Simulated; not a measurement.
# Si4Cu4Nb5, r2SCAN: a self-consistent calculation at fixed positions

Program: an electronic-structure code (development build), plane waves with its own PAW datasets. The cell is strained, with displaced atoms. It was generated, and needn't be a real material.

## Input

Lengths are in Å, energies in eV and positions fractional. Keys for the starting density, mixing and convergence are left out.

```yaml
crystal:
  lattice:
    - [-0.012594, 0.077123, 3.428072]
    - [5.182588, -5.079916, 1.587067]
    - [4.902248, 4.786982, -1.622712]
  atoms:
    - { symbol: Si, position: [0.244354, 0.182832, 0.68241] }
    - { symbol: Si, position: [0.415035, 0.326289, 0.175453] }
    - { symbol: Si, position: [0.726525, 0.802405, 0.287684] }
    - { symbol: Si, position: [0.563086, 0.687852, 0.805012] }
    - { symbol: Cu, position: [0.394194, 0.685395, 0.454327] }
    - { symbol: Cu, position: [0.060395, 0.51769, 0.696871] }
    - { symbol: Cu, position: [0.596546, 0.32153, 0.540906] }
    - { symbol: Cu, position: [0.955963, 0.463781, 0.318947] }
    - { symbol: Nb, position: [0.138173, 0.067966, 0.328378] }
    - { symbol: Nb, position: [0.182156, 0.68223, 0.062562] }
    - { symbol: Nb, position: [0.86267, 0.921872, 0.666697] }
    - { symbol: Nb, position: [0.800261, 0.312273, 0.931119] }
    - { symbol: Nb, position: [0.524026, 0.993403, 0.001062] }
kpoints:
  mp_grid: { grid: [6, 3, 3], shift: [0.5, 0.0, 0.5] }
magnetization:
  spin_polarized: false
scf:
  occupations: { method: gaussian, width: 0.0808 }
  lower_state_search: "off"
hamiltonian:
  pseudopotentials: { kind: paw }
  xc: r2scan
basis:
  ecutwfc: 500
```

## Result

- Free energy: -51903.7688 eV per cell, -3992.5976 eV per atom (its zero depends on the PAW datasets)
- Energy extrapolated to zero smearing: -51903.7619 eV per cell
- Valence electrons: 157
- k-points at the start of the run: 27
- Spin: not polarised

Electrons near each atom are the smooth valence density's integral over a sphere (radii in Å: Si 1.40, Cu 1.40, Nb 1.40). The spheres may overlap, only waves up to 11 Å⁻¹ are summed, and the values aren't ionic charges.

| Atom | Electrons |
|---|---|
| Si 1 | 4.27 |
| Si 2 | 4.28 |
| Si 3 | 4.43 |
| Si 4 | 4.26 |
| Cu 5 | 19.29 |
| Cu 6 | 19.26 |
| Cu 7 | 19.31 |
| Cu 8 | 19.26 |
| Nb 9 | 11.46 |
| Nb 10 | 11.74 |
| Nb 11 | 11.52 |
| Nb 12 | 11.68 |
| Nb 13 | 11.73 |

Long-wave Fourier components of the smooth valence density, as its integral over the cell times exp(-iG·r), in electrons:

| h k l | d, Å | Re | Im |
|---|---|---|---|
| 0 1 0 | 7.284 | -27.8 | -0.53 |
| 0 0 1 | 6.872 | -26.4 | 0.28 |
| 0 1 1 | 5.036 | 21.6 | -0.05 |
| 0 1 -1 | 4.962 | 15.7 | 2.13 |
| 0 2 0 | 3.642 | 11.0 | 5.28 |
| 0 0 2 | 3.436 | 10.0 | 2.31 |
| 1 0 0 | 3.283 | 9.31 | -0.95 |
| 1 0 -1 | 3.248 | 14.5 | 1.77 |
| 0 2 1 | 3.238 | -5.60 | -1.35 |
| 1 1 0 | 3.238 | 3.89 | 1.34 |
| 0 2 -1 | 3.199 | 9.98 | -3.49 |
| 1 1 -1 | 3.195 | 8.09 | 2.74 |
| 0 1 2 | 3.125 | 8.50 | -1.37 |
| 0 1 -2 | 3.090 | 5.60 | 2.76 |

This state isn't known to be the ground state.
